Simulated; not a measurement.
# H2Si2Ga2Ca2, a composed functional: a self-consistent calculation at fixed positions

Program: an electronic-structure code (development build), plane waves with its own PAW datasets. The cell is disordered. It was generated, and needn't be a real material.

## Input

Lengths are in Å, energies in eV and positions fractional. Keys for the starting density, mixing and convergence are left out.

```yaml
crystal:
  lattice:
    - [5.500285, 0.875357, 1.225788]
    - [-0.217801, 3.990937, -1.355204]
    - [-0.514945, 1.390569, 5.697027]
  atoms:
    - { symbol: H, position: [0.94659, 0.804344, 0.612077] }
    - { symbol: H, position: [0.778476, 0.336013, 0.981006] }
    - { symbol: Si, position: [0.353735, 0.782399, 0.868707] }
    - { symbol: Si, position: [0.436706, 0.294898, 0.056342] }
    - { symbol: Ga, position: [0.680137, 0.311959, 0.667793] }
    - { symbol: Ga, position: [0.019895, 0.133117, 0.140764] }
    - { symbol: Ca, position: [0.190459, 0.27307, 0.58725] }
    - { symbol: Ca, position: [0.620548, 0.772202, 0.33359] }
kpoints:
  mp_grid: { grid: [3, 4, 3], shift: [0.0, 0.0, 0.5] }
magnetization:
  spin_polarized: false
scf:
  occupations: { method: fermi_dirac, width: 0.0548 }
  lower_state_search: "off"
hamiltonian:
  pseudopotentials: { kind: paw }
  xc: { exchange: { slater: 0.63, rpw86: 0.37 }, correlation: pbe }
basis:
  ecutwfc: 420
```

## Result

- Free energy: -12273.5101 eV per cell, -1534.1888 eV per atom (its zero depends on the PAW datasets)
- Energy extrapolated to zero smearing: -12273.5015 eV per cell
- Valence electrons: 56
- k-points at the start of the run: 19
- Spin: not polarised

Electrons near each atom are the smooth valence density's integral over a sphere (radii in Å: H 0.66, Si 1.40, Ga 1.40, Ca 1.40). The spheres may overlap, only waves up to 11 Å⁻¹ are summed, and the values aren't ionic charges.

| Atom | Electrons |
|---|---|
| H 1 | 0.53 |
| H 2 | 0.58 |
| Si 3 | 3.30 |
| Si 4 | 3.49 |
| Ga 5 | 12.04 |
| Ga 6 | 12.01 |
| Ca 7 | 8.57 |
| Ca 8 | 8.53 |

Long-wave Fourier components of the smooth valence density, as its integral over the cell times exp(-iG·r), in electrons:

| h k l | d, Å | Re | Im |
|---|---|---|---|
| 0 0 1 | 5.788 | -4.70 | 0.09 |
| 1 0 0 | 5.625 | 0.38 | 4.83 |
| 1 0 1 | 4.408 | 5.18 | -9.86 |
| 0 1 0 | 4.202 | 2.76 | -17.5 |
| 1 0 -1 | 3.741 | 7.36 | 2.33 |
| 0 1 -1 | 3.553 | -3.23 | 9.68 |
| 1 1 0 | 3.433 | 5.70 | -12.0 |
| 1 -1 0 | 3.303 | 9.04 | 5.83 |
| 0 1 1 | 3.266 | 14.0 | -8.16 |
| 1 -1 1 | 3.097 | 13.5 | -9.86 |
| 1 1 1 | 2.989 | -1.51 | 2.71 |
| 1 1 -1 | 2.918 | 14.0 | -7.80 |
| 0 0 2 | 2.894 | -5.21 | -16.7 |
| 2 0 0 | 2.812 | -0.27 | -15.7 |

This state isn't known to be the ground state.
